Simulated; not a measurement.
# Rb2Cu4I6, r2SCAN: a self-consistent calculation at fixed positions

Program: an electronic-structure code (development build), plane waves with its own PAW datasets. The cell is a known structure type with other elements put in, then strained and with its atoms displaced. It was generated, and needn't be a real material.

## Input

Lengths are in Å, energies in eV and positions fractional. Keys for the starting density, mixing and convergence are left out.

```yaml
crystal:
  lattice:
    - [5.24056, 6.427969, 0.015335]
    - [5.239964, -6.427491, -0.0857]
    - [0.040674, -0.046766, -5.933413]
  atoms:
    - { symbol: Rb, position: [0.689205, 0.333593, 0.741447] }
    - { symbol: Rb, position: [0.317153, 0.674963, 0.249458] }
    - { symbol: Cu, position: [0.840049, 0.858888, 0.004357] }
    - { symbol: Cu, position: [0.162861, 0.124046, 0.454475] }
    - { symbol: Cu, position: [0.139529, 0.138241, 0.998908] }
    - { symbol: Cu, position: [0.855752, 0.850168, 0.543944] }
    - { symbol: I, position: [0.106287, 0.855071, 0.747959] }
    - { symbol: I, position: [0.866664, 0.137167, 0.230643] }
    - { symbol: I, position: [0.582705, 0.833334, 0.783861] }
    - { symbol: I, position: [0.400948, 0.148137, 0.213399] }
    - { symbol: I, position: [0.855726, 0.607058, 0.280019] }
    - { symbol: I, position: [0.156321, 0.393422, 0.761611] }
kpoints:
  mp_grid: { grid: [3, 3, 3], shift: [0.5, 0.5, 0.5] }
magnetization:
  spin_polarized: false
scf:
  occupations: { method: fermi_dirac, width: 0.1286 }
  lower_state_search: "off"
hamiltonian:
  pseudopotentials: { kind: paw }
  xc: r2scan
basis:
  ecutwfc: 500
```

## Result

- Free energy: -78256.8469 eV per cell, -6521.4039 eV per atom (its zero depends on the PAW datasets)
- Energy extrapolated to zero smearing: -78256.8468 eV per cell
- Valence electrons: 196
- k-points at the start of the run: 14
- Spin: not polarised

Electrons near each atom are the smooth valence density's integral over a sphere (radii in Å: Rb 1.40, Cu 1.40, I 1.40). The spheres may overlap, only waves up to 11 Å⁻¹ are summed, and the values aren't ionic charges.

| Atom | Electrons |
|---|---|
| Rb 1 | 7.43 |
| Rb 2 | 7.43 |
| Cu 3 | 18.53 |
| Cu 4 | 18.42 |
| Cu 5 | 18.58 |
| Cu 6 | 18.56 |
| I 7 | 15.20 |
| I 8 | 15.15 |
| I 9 | 15.19 |
| I 10 | 15.22 |
| I 11 | 15.19 |
| I 12 | 15.16 |

Long-wave Fourier components of the smooth valence density, as the integral over the cell of the density times exp(-iG·r), in electrons:

| h k l | d, Å | Re | Im |
|---|---|---|---|
| 1 0 0 | 8.123 | 50.8 | 0.17 |
| 0 1 0 | 8.121 | 51.9 | 3.85 |
| 1 -1 0 | 6.427 | 60.4 | -3.14 |
| 0 0 1 | 5.933 | 7.38 | -0.15 |
| 1 1 0 | 5.240 | -29.2 | -0.16 |
| 0 1 1 | 4.838 | -15.9 | -7.98 |
| 1 0 1 | 4.792 | 3.59 | 0.66 |
| 1 0 -1 | 4.790 | -10.7 | -0.45 |
| 0 1 -1 | 4.745 | 28.0 | -1.73 |
| 1 -1 -1 | 4.394 | 18.9 | 9.05 |
| 1 -1 1 | 4.325 | -15.4 | 13.8 |
| 2 0 0 | 4.062 | -24.8 | 2.33 |
| 0 2 0 | 4.061 | -26.0 | -1.97 |
| 2 -1 0 | 3.966 | 32.6 | -5.88 |

This state isn't known to be the ground state.
